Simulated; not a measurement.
# In4P6, PBE: a self-consistent calculation at fixed positions

Program: an electronic-structure code (development build), plane waves with its own PAW datasets. The cell is a known structure type with other elements put in, then strained and with its atoms displaced. It was generated, and needn't be a real material.

## Input

Lengths are in Å, energies in eV and positions fractional. Keys for the starting density, mixing and convergence are left out.

```yaml
crystal:
  lattice:
    - [-4.259431, -0.016801, 3.985577]
    - [4.514542, -0.055936, 4.258554]
    - [0.097864, 6.541542, 4.063017]
  atoms:
    - { symbol: In, position: [0.681549, 0.283627, 0.989914] }
    - { symbol: In, position: [0.282449, 0.743445, 0.998493] }
    - { symbol: In, position: [0.747292, 0.232464, 0.508625] }
    - { symbol: In, position: [0.261706, 0.753822, 0.510195] }
    - { symbol: P, position: [0.110229, 0.150306, 0.151128] }
    - { symbol: P, position: [0.256052, 0.269262, 0.876198] }
    - { symbol: P, position: [0.888114, 0.860105, 0.847237] }
    - { symbol: P, position: [0.732492, 0.734809, 0.142589] }
    - { symbol: P, position: [0.849583, 0.860165, 0.310029] }
    - { symbol: P, position: [0.124232, 0.13774, 0.726729] }
kpoints:
  mp_grid: { grid: [4, 3, 3], shift: [0.0, 0.0, 0.5] }
magnetization:
  spin_polarized: false
scf:
  occupations: { method: fermi_dirac }
  lower_state_search: "off"
hamiltonian:
  pseudopotentials: { kind: paw }
  xc: pbe
basis:
  ecutwfc: 420
```

## Result

- Free energy: -26919.3637 eV per cell, -2691.9364 eV per atom (its zero depends on the PAW datasets)
- Energy extrapolated to zero smearing: -26919.3192 eV per cell
- Valence electrons: 82
- k-points at the start of the run: 19
- Spin: not polarised

Electrons near each atom are the smooth valence density's integral over a sphere (radii in Å: In 1.40, P 1.39). The spheres may overlap, only waves up to 11 Å⁻¹ are summed, and the values aren't ionic charges.

| Atom | Electrons |
|---|---|
| In 1 | 11.31 |
| In 2 | 11.33 |
| In 3 | 11.27 |
| In 4 | 11.27 |
| P 5 | 5.50 |
| P 6 | 5.50 |
| P 7 | 5.46 |
| P 8 | 5.18 |
| P 9 | 5.16 |
| P 10 | 5.46 |

Long-wave Fourier components of the smooth valence density, as its integral over the cell times exp(-iG·r), in electrons:

| h k l | d, Å | Re | Im |
|---|---|---|---|
| 0 0 1 | 6.577 | 8.01 | 2.10 |
| 0 1 0 | 5.644 | 7.29 | 0.16 |
| 0 1 1 | 5.563 | 3.31 | -0.61 |
| 1 0 0 | 5.337 | 2.20 | -0.35 |
| 1 0 1 | 5.310 | 2.50 | -1.39 |
| 1 -1 0 | 4.381 | -18.1 | -1.06 |
| 1 1 1 | 4.116 | -4.02 | 2.11 |
| 1 -1 1 | 3.660 | 7.79 | -5.70 |
| 1 -1 -1 | 3.632 | 5.85 | -2.55 |
| 0 1 -1 | 3.611 | -7.19 | -0.76 |
| 0 1 2 | 3.547 | -4.15 | 0.40 |
| 1 1 0 | 3.517 | 27.9 | 0.50 |
| 1 0 -1 | 3.514 | -7.47 | -1.60 |
| 1 0 2 | 3.491 | -10.7 | -0.80 |

This state isn't known to be the ground state.
